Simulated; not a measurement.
# Ga4Tb2, r2SCAN: a self-consistent calculation at fixed positions

Program: an electronic-structure code (development build), plane waves with its own PAW datasets. The cell matches entry 1527395 of the Crystallography Open Database, at 0.975 times its volume per atom.

## Input

Lengths are in Å, energies in eV and positions fractional. Keys for the starting density, mixing and convergence are left out.

```yaml
crystal:
  lattice:
    - [4.14528527, 0.0, 0.0]
    - [-4.14528527, 7.17985227, 0.0]
    - [0.0, 0.0, 3.98165559]
  atoms:
    - { symbol: Ga, position: [0.3333, 0.33335, 0.5] }
    - { symbol: Ga, position: [0.3333, 0.83335, 0.5] }
    - { symbol: Ga, position: [0.6666, 0.16665, 0.5] }
    - { symbol: Ga, position: [0.6666, 0.66665, 0.5] }
    - { symbol: Tb, position: [0.0, 0.0, 0.0], spin: 6.0 }
    - { symbol: Tb, position: [0.0, 0.5, 0.0], spin: -6.0 }
kpoints:
  mp_grid: { grid: [5, 3, 5], shift: [0.0, 0.5, 0.5] }
magnetization:
  spin_polarized: true
scf:
  occupations: { method: fermi_dirac, width: 0.021 }
hamiltonian:
  pseudopotentials: { kind: paw }
  xc: r2scan
basis:
  ecutwfc: 500
```

## Result

- Free energy: -35079.3087 eV per cell, -5846.5515 eV per atom (its zero depends on the PAW datasets)
- Energy extrapolated to zero smearing: -35079.3082 eV per cell
- Valence electrons: 90
- k-points at the start of the run: 38 (the crystal's symmetry wasn't imposed)
- Spin: collinear
- Total spin moment of the cell: about 0.0 μB

Electrons near each atom are the smooth valence density's integral over a sphere (radii in Å: Ga 1.40, Tb 1.40). The spheres may overlap, only waves up to 11 Å⁻¹ are summed, and the values aren't ionic charges. The spin moments are the program's own, from other spheres that don't overlap.

| Atom | Electrons | Spin moment, μB |
|---|---|---|
| Ga 1 | 12.38 | 0.00 |
| Ga 2 | 12.38 | 0.00 |
| Ga 3 | 12.38 | 0.00 |
| Ga 4 | 12.38 | 0.00 |
| Tb 5 | 16.83 | 6.10 |
| Tb 6 | 16.83 | -6.10 |

Long-wave Fourier components of the smooth valence density, as its integral over the cell times exp(-iG·r), in electrons:

| h k l | d, Å | Re | Im |
|---|---|---|---|
| 0 0 1 | 3.982 | -13.9 | 0.00 |
| 0 2 0 | 3.590 | 5.92 | 0.00 |
| 1 0 0 | 3.590 | 5.92 | -0.01 |
| 1 -2 0 | 3.590 | 5.91 | -0.01 |
| 0 2 1 | 2.666 | 37.7 | 0.00 |
| 0 2 -1 | 2.666 | 37.7 | 0.00 |
| 1 0 1 | 2.666 | 37.7 | 0.01 |
| 1 0 -1 | 2.666 | 37.7 | 0.01 |
| 1 -2 1 | 2.666 | 37.7 | 0.01 |
| 1 -2 -1 | 2.666 | 37.7 | 0.01 |
| 1 2 0 | 2.073 | 44.3 | 0.01 |
| 1 -4 0 | 2.073 | 44.3 | 0.01 |
| 2 -2 0 | 2.073 | 44.2 | 0.02 |
| 0 3 1 | 2.051 | 0.02 | 0.00 |

This state isn't known to be the ground state. An open f shell has many self-consistent states, and a run often ends in a higher one.
